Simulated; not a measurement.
# Ag2Er2Sb4, r2SCAN: a self-consistent calculation at fixed positions

Program: an electronic-structure code (development build), plane waves with its own PAW datasets. The cell is a known structure type with other elements put in, at an estimated volume. It was generated, and needn't be a real material.

## Input

Lengths are in Å, energies in eV and positions fractional. Keys for the starting density, mixing and convergence are left out.

```yaml
crystal:
  lattice:
    - [4.210017, 0.0, 0.0]
    - [0.0, 4.210017, 0.0]
    - [0.0, 0.0, 10.418319]
  atoms:
    - { symbol: Ag, position: [0.75, 0.25, 0.0] }
    - { symbol: Ag, position: [0.25, 0.75, 0.0] }
    - { symbol: Er, position: [0.25, 0.25, 0.7651] }
    - { symbol: Er, position: [0.75, 0.75, 0.2349] }
    - { symbol: Sb, position: [0.25, 0.25, 0.322] }
    - { symbol: Sb, position: [0.75, 0.75, 0.678] }
    - { symbol: Sb, position: [0.75, 0.25, 0.5] }
    - { symbol: Sb, position: [0.25, 0.75, 0.5] }
kpoints:
  mp_grid: { grid: [4, 4, 2], shift: [0.5, 0.5, 0.5] }
magnetization:
  spin_polarized: false
scf:
  occupations: { method: fermi_dirac }
  lower_state_search: standard
hamiltonian:
  pseudopotentials: { kind: paw }
  xc: r2scan
basis:
  ecutwfc: 500
```

## Result

- Free energy: -65395.1631 eV per cell, -8174.3954 eV per atom (its zero depends on the PAW datasets)
- Energy extrapolated to zero smearing: -65394.7652 eV per cell
- Valence electrons: 142
- k-points at the start of the run: 16 (the crystal's symmetry wasn't imposed)
- Spin: not polarised

Electrons near each atom are the smooth valence density's integral over a sphere (radii in Å: Ag 1.40, Er 1.40, Sb 1.40). The spheres may overlap, only waves up to 11 Å⁻¹ are summed, and the values aren't ionic charges.

| Atom | Electrons |
|---|---|
| Ag 1 | 18.00 |
| Ag 2 | 18.00 |
| Er 3 | 20.01 |
| Er 4 | 20.01 |
| Sb 5 | 13.42 |
| Sb 6 | 13.42 |
| Sb 7 | 13.39 |
| Sb 8 | 13.39 |

Long-wave Fourier components of the smooth valence density, as its integral over the cell times exp(-iG·r), in electrons:

| h k l | d, Å | Re | Im |
|---|---|---|---|
| 0 0 1 | 10.418 | -0.23 | 0.00 |
| 0 0 2 | 5.209 | 5.45 | 0.00 |
| 0 1 1 | 3.903 | 14.0 | 0.00 |
| 0 1 -1 | 3.903 | -14.0 | 0.00 |
| 1 0 1 | 3.903 | 14.0 | 0.00 |
| 1 0 -1 | 3.903 | -14.0 | 0.00 |
| 0 0 3 | 3.473 | 18.6 | 0.00 |
| 0 1 2 | 3.274 | 20.6 | 0.00 |
| 0 1 -2 | 3.274 | -20.6 | 0.00 |
| 1 0 2 | 3.274 | 20.6 | 0.00 |
| 1 0 -2 | 3.274 | -20.6 | 0.00 |
| 1 1 0 | 2.977 | -3.87 | 0.00 |
| 1 -1 0 | 2.977 | 3.87 | 0.00 |
| 1 1 1 | 2.862 | 12.1 | 0.00 |

This state isn't known to be the ground state.
